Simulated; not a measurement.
# As2Co2Se6, PBE: a self-consistent calculation at fixed positions

Program: an electronic-structure code (development build), plane waves with its own PAW datasets. The cell is a known structure type with other elements put in, at an estimated volume. It was generated, and needn't be a real material.

## Input

Lengths are in Å, energies in eV and positions fractional. Keys for the starting density, mixing and convergence are left out.

```yaml
crystal:
  lattice:
    - [6.414247, 0.0, 0.0]
    - [-3.207123, 5.554902, 0.0]
    - [-3.207123, 1.851634, 6.757227]
  atoms:
    - { symbol: As, position: [0.5569, 0.4431, 0.6707] }
    - { symbol: Co, position: [0.8313, 0.1687, 0.4939] }
    - { symbol: Co, position: [0.1658, 0.8342, 0.4974] }
    - { symbol: Se, position: [0.5697, 0.0582, 0.7438] }
    - { symbol: Se, position: [0.9418, 0.7677, 0.7438] }
    - { symbol: Se, position: [0.2323, 0.4303, 0.7438] }
    - { symbol: As, position: [0.4437, 0.5563, 0.3311] }
    - { symbol: Se, position: [0.4115, 0.917, 0.24] }
    - { symbol: Se, position: [0.083, 0.2545, 0.24] }
    - { symbol: Se, position: [0.7455, 0.5885, 0.24] }
kpoints:
  mp_grid: { grid: [4, 4, 3], shift: [0.0, 0.0, 0.0] }
magnetization:
  spin_polarized: false
scf:
  occupations: { method: fermi_dirac }
  lower_state_search: "off"
hamiltonian:
  pseudopotentials: { kind: paw }
  xc: pbe
basis:
  ecutwfc: 420
```

## Result

- Free energy: -52777.1340 eV per cell, -5277.7134 eV per atom (its zero depends on the PAW datasets)
- Energy extrapolated to zero smearing: -52776.9942 eV per cell
- Valence electrons: 160
- k-points at the start of the run: 26
- Spin: not polarised

Electrons near each atom are the smooth valence density's integral over a sphere (radii in Å: As 1.40, Co 1.39, Se 1.40). The spheres may overlap, only waves up to 11 Å⁻¹ are summed, and the values aren't ionic charges.

| Atom | Electrons |
|---|---|
| As 1 | 14.41 |
| Co 2 | 16.11 |
| Co 3 | 16.22 |
| Se 4 | 14.95 |
| Se 5 | 14.95 |
| Se 6 | 14.95 |
| As 7 | 14.74 |
| Se 8 | 15.05 |
| Se 9 | 15.05 |
| Se 10 | 15.05 |

Long-wave Fourier components of the smooth valence density, as its integral over the cell times exp(-iG·r), in electrons:

| h k l | d, Å | Re | Im |
|---|---|---|---|
| 0 0 1 | 6.757 | -43.8 | -0.77 |
| 1 0 0 | 5.357 | -7.10 | -3.14 |
| 1 -1 -1 | 5.357 | -7.10 | 3.14 |
| 0 1 0 | 5.357 | -7.10 | 3.14 |
| 0 1 1 | 4.871 | 1.18 | 1.60 |
| 1 0 -1 | 4.871 | 1.18 | -1.60 |
| 1 -1 0 | 4.871 | 1.18 | 1.60 |
| 1 0 1 | 3.744 | -7.90 | 1.41 |
| 1 -1 -2 | 3.744 | -7.90 | -1.41 |
| 0 1 -1 | 3.744 | -7.90 | -1.41 |
| 0 0 2 | 3.379 | -54.1 | -5.53 |
| 0 1 2 | 3.275 | 16.6 | -2.24 |
| 1 0 -2 | 3.275 | 16.6 | 2.24 |
| 1 -1 1 | 3.275 | 16.6 | -2.24 |

This state isn't known to be the ground state.
